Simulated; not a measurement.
# Li4Cd2Ge2O8, r2SCAN: a self-consistent calculation at fixed positions

Program: an electronic-structure code (development build), plane waves with its own PAW datasets. The cell is a known structure type with other elements put in, then strained and with its atoms displaced. It was generated, and needn't be a real material.

## Input

Lengths are in Å, energies in eV and positions fractional. Keys for the starting density, mixing and convergence are left out.

```yaml
crystal:
  lattice:
    - [4.912662, 0.088383, 0.085184]
    - [0.093482, 5.370922, 0.01163]
    - [0.07451, 0.013735, 6.567111]
  atoms:
    - { symbol: Li, position: [0.984546, 0.148447, 0.550615] }
    - { symbol: Li, position: [0.485929, 0.835788, 0.061158] }
    - { symbol: Li, position: [0.498226, 0.335296, 0.739079] }
    - { symbol: Li, position: [0.994699, 0.665578, 0.227838] }
    - { symbol: Cd, position: [0.510012, 0.327124, 0.249595] }
    - { symbol: Cd, position: [0.004781, 0.672559, 0.751164] }
    - { symbol: Ge, position: [0.004763, 0.153698, 0.993848] }
    - { symbol: Ge, position: [0.479235, 0.816884, 0.508968] }
    - { symbol: O, position: [0.350698, 0.170022, 0.045013] }
    - { symbol: O, position: [0.864139, 0.846958, 0.555029] }
    - { symbol: O, position: [0.419757, 0.149803, 0.444303] }
    - { symbol: O, position: [0.942575, 0.85301, 0.954025] }
    - { symbol: O, position: [0.396829, 0.648275, 0.246815] }
    - { symbol: O, position: [0.880511, 0.366353, 0.724254] }
    - { symbol: O, position: [0.829603, 0.326238, 0.200425] }
    - { symbol: O, position: [0.352084, 0.673234, 0.705957] }
kpoints:
  mp_grid: { grid: [4, 4, 3], shift: [0.5, 0.5, 0.5] }
magnetization:
  spin_polarized: false
scf:
  occupations: { method: fermi_dirac }
  lower_state_search: "off"
hamiltonian:
  pseudopotentials: { kind: paw }
  xc: r2scan
basis:
  ecutwfc: 500
```

## Result

- Free energy: -30496.9654 eV per cell, -1906.0603 eV per atom (its zero depends on the PAW datasets)
- Energy extrapolated to zero smearing: -30496.9652 eV per cell
- Valence electrons: 128
- k-points at the start of the run: 24
- Spin: not polarised

Electrons near each atom are the smooth valence density's integral over a sphere (radii in Å: Li 1.40, Cd 1.40, Ge 1.40, O 0.95). The spheres may overlap, only waves up to 11 Å⁻¹ are summed, and the values aren't ionic charges.

| Atom | Electrons |
|---|---|
| Li 1 | 4.42 |
| Li 2 | 4.16 |
| Li 3 | 3.36 |
| Li 4 | 3.15 |
| Cd 5 | 22.13 |
| Cd 6 | 21.81 |
| Ge 7 | 14.59 |
| Ge 8 | 14.45 |
| O 9 | 5.94 |
| O 10 | 5.93 |
| O 11 | 6.02 |
| O 12 | 6.13 |
| O 13 | 5.90 |
| O 14 | 5.85 |
| O 15 | 6.15 |
| O 16 | 6.11 |

Long-wave Fourier components of the smooth valence density, as the integral over the cell of the density times exp(-iG·r), in electrons:

| h k l | d, Å | Re | Im |
|---|---|---|---|
| 0 0 1 | 6.565 | -0.15 | 1.05 |
| 0 1 0 | 5.368 | -3.89 | 1.06 |
| 1 0 0 | 4.909 | -0.13 | -1.35 |
| 0 1 1 | 4.163 | -28.0 | -17.5 |
| 0 1 -1 | 4.149 | 31.0 | -17.8 |
| 1 0 1 | 3.986 | 20.9 | 34.7 |
| 1 0 -1 | 3.879 | 22.3 | -36.4 |
| 1 1 0 | 3.688 | 7.71 | 8.73 |
| 1 -1 0 | 3.561 | -2.15 | -12.0 |
| 0 0 2 | 3.282 | -11.4 | -10.6 |
| 1 1 1 | 3.249 | 5.65 | -10.9 |
| 1 1 -1 | 3.183 | 9.05 | 9.89 |
| 1 -1 1 | 3.154 | 7.40 | -13.3 |
| 1 -1 -1 | 3.106 | 13.2 | 5.93 |

This state isn't known to be the ground state.
